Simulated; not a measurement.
# CH4, LDA: a self-consistent calculation at fixed positions

Program: an electronic-structure code (development build), plane waves with its own PAW datasets. The system is an isolated atom, molecule or cluster in a periodic box.

## Input

Lengths are in Å, energies in eV and positions fractional. Keys for the starting density, mixing and convergence are left out.

```yaml
crystal:
  lattice:
    - [8.951674, 0.0, 0.0]
    - [0.0, 9.062594, 0.0]
    - [0.0, 0.0, 8.85372]
  atoms:
    - { symbol: C, position: [0.495028384, 0.490874621, 0.474489368] }
    - { symbol: H, position: [0.531395659, 0.492750208, 0.584935583] }
    - { symbol: H, position: [0.589477418, 0.480544526, 0.415064417] }
    - { symbol: H, position: [0.450328471, 0.594501959, 0.434350953] }
    - { symbol: H, position: [0.410522582, 0.405498041, 0.45087696] }
kpoints:
  mp_grid: { grid: [1, 1, 1], shift: [0.0, 0.0, 0.0] }
magnetization:
  spin_polarized: false
scf:
  occupations: { method: fixed }
  lower_state_search: "off"
hamiltonian:
  pseudopotentials: { kind: paw }
  xc: lda
basis:
  ecutwfc: 420
```

## Result

- Free energy: -305.8341 eV per cell, -61.1668 eV per atom (its zero depends on the PAW datasets)
- Valence electrons: 8
- k-points at the start of the run: 1
- Spin: not polarised

Electrons near each atom are the smooth valence density's integral over a sphere (radii in Å: C 1.06, H 0.66). The spheres may overlap, only waves up to 11 Å⁻¹ are summed, and the values aren't ionic charges.

| Atom | Electrons |
|---|---|
| C 1 | 4.76 |
| H 2 | 0.93 |
| H 3 | 0.98 |
| H 4 | 0.87 |
| H 5 | 0.84 |

Long-wave Fourier components of the smooth valence density, as its integral over the cell times exp(-iG·r), in electrons:

| h k l | d, Å | Re | Im |
|---|---|---|---|
| 0 1 0 | 9.063 | -7.25 | -0.38 |
| 1 0 0 | 8.952 | -7.23 | -0.23 |
| 0 0 1 | 8.854 | -7.14 | -1.26 |
| 1 1 0 | 6.369 | 6.53 | 0.41 |
| 1 -1 0 | 6.369 | 6.62 | -0.19 |
| 0 1 1 | 6.333 | 6.45 | 1.44 |
| 0 1 -1 | 6.333 | 6.51 | -0.75 |
| 1 0 1 | 6.295 | 6.37 | 1.34 |
| 1 0 -1 | 6.295 | 6.57 | -0.83 |
| 1 1 1 | 5.170 | -5.77 | -1.36 |
| 1 1 -1 | 5.170 | -5.92 | 0.53 |
| 1 -1 1 | 5.170 | -5.88 | -0.80 |
| 1 -1 -1 | 5.170 | -5.99 | 1.07 |
| 0 2 0 | 4.531 | 5.44 | 0.63 |

This state isn't known to be the ground state.
